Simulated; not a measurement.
# Cr2Te2, PBE +U: a self-consistent calculation at fixed positions

Program: an electronic-structure code (development build), plane waves with its own PAW datasets. The cell is a known structure type with other elements put in, at an estimated volume. It was generated, and needn't be a real material.

## Input

Lengths are in Å, energies in eV and positions fractional. Keys for the starting density, mixing and convergence are left out.

```yaml
crystal:
  lattice:
    - [2.97865166, 2.97865166, 0.0]
    - [-2.97865166, 2.97865166, 0.0]
    - [0.0, 0.0, 5.95730332]
  atoms:
    - { symbol: Cr, position: [0.0, 0.0, 0.0], spin: 4.0 }
    - { symbol: Cr, position: [0.5, 0.5, 0.5], spin: 4.0 }
    - { symbol: Te, position: [0.0, 0.0, 0.5] }
    - { symbol: Te, position: [0.5, 0.5, 0.0] }
kpoints:
  mp_grid: { grid: [4, 4, 3], shift: [0.5, 0.5, 0.0] }
magnetization:
  spin_polarized: true
scf:
  occupations: { method: gaussian, width: 0.0733 }
hamiltonian:
  pseudopotentials: { kind: paw }
  xc: pbe
  hubbard:
    projectors: all-electron-ortho-atomic
    sites: [{ species: Cr, l: d, u_eff: 1.85 }]
basis:
  ecutwfc: 420
```

## Result

- Free energy: -20713.8295 eV per cell, -5178.4574 eV per atom (its zero depends on the PAW datasets)
- Energy extrapolated to zero smearing: -20713.8249 eV per cell
- Valence electrons: 60
- k-points at the start of the run: 6
- Spin: collinear
- Total spin moment of the cell: about 8.0 μB

Electrons near each atom are the smooth valence density's integral over a sphere (radii in Å: Cr 1.40, Te 1.40). The spheres may overlap, only waves up to 11 Å⁻¹ are summed, and the values aren't ionic charges. The spin moments are the program's own, from other spheres that don't overlap.

| Atom | Electrons | Spin moment, μB |
|---|---|---|
| Cr 1 | 12.83 | 3.99 |
| Cr 2 | 12.83 | 3.99 |
| Te 3 | 14.12 | -0.25 |
| Te 4 | 14.12 | -0.25 |

Long-wave Fourier components of the smooth valence density, as its integral over the cell times exp(-iG·r), in electrons:

| h k l | d, Å | Re | Im |
|---|---|---|---|
| 0 1 1 | 3.439 | -0.68 | 0.00 |
| 0 1 -1 | 3.439 | -0.68 | 0.00 |
| 1 0 1 | 3.439 | -0.68 | 0.00 |
| 1 0 -1 | 3.439 | -0.68 | 0.00 |
| 0 0 2 | 2.979 | 37.3 | 0.00 |
| 1 1 0 | 2.979 | 37.3 | 0.00 |
| 1 -1 0 | 2.979 | 37.3 | 0.00 |
| 0 2 0 | 2.106 | 27.0 | 0.00 |
| 1 1 2 | 2.106 | 27.0 | 0.00 |
| 1 1 -2 | 2.106 | 27.0 | 0.00 |
| 1 -1 2 | 2.106 | 27.0 | 0.00 |
| 1 -1 -2 | 2.106 | 27.0 | 0.00 |
| 2 0 0 | 2.106 | 27.0 | 0.00 |
| 0 1 3 | 1.796 | 1.69 | 0.00 |

This state isn't known to be the ground state.
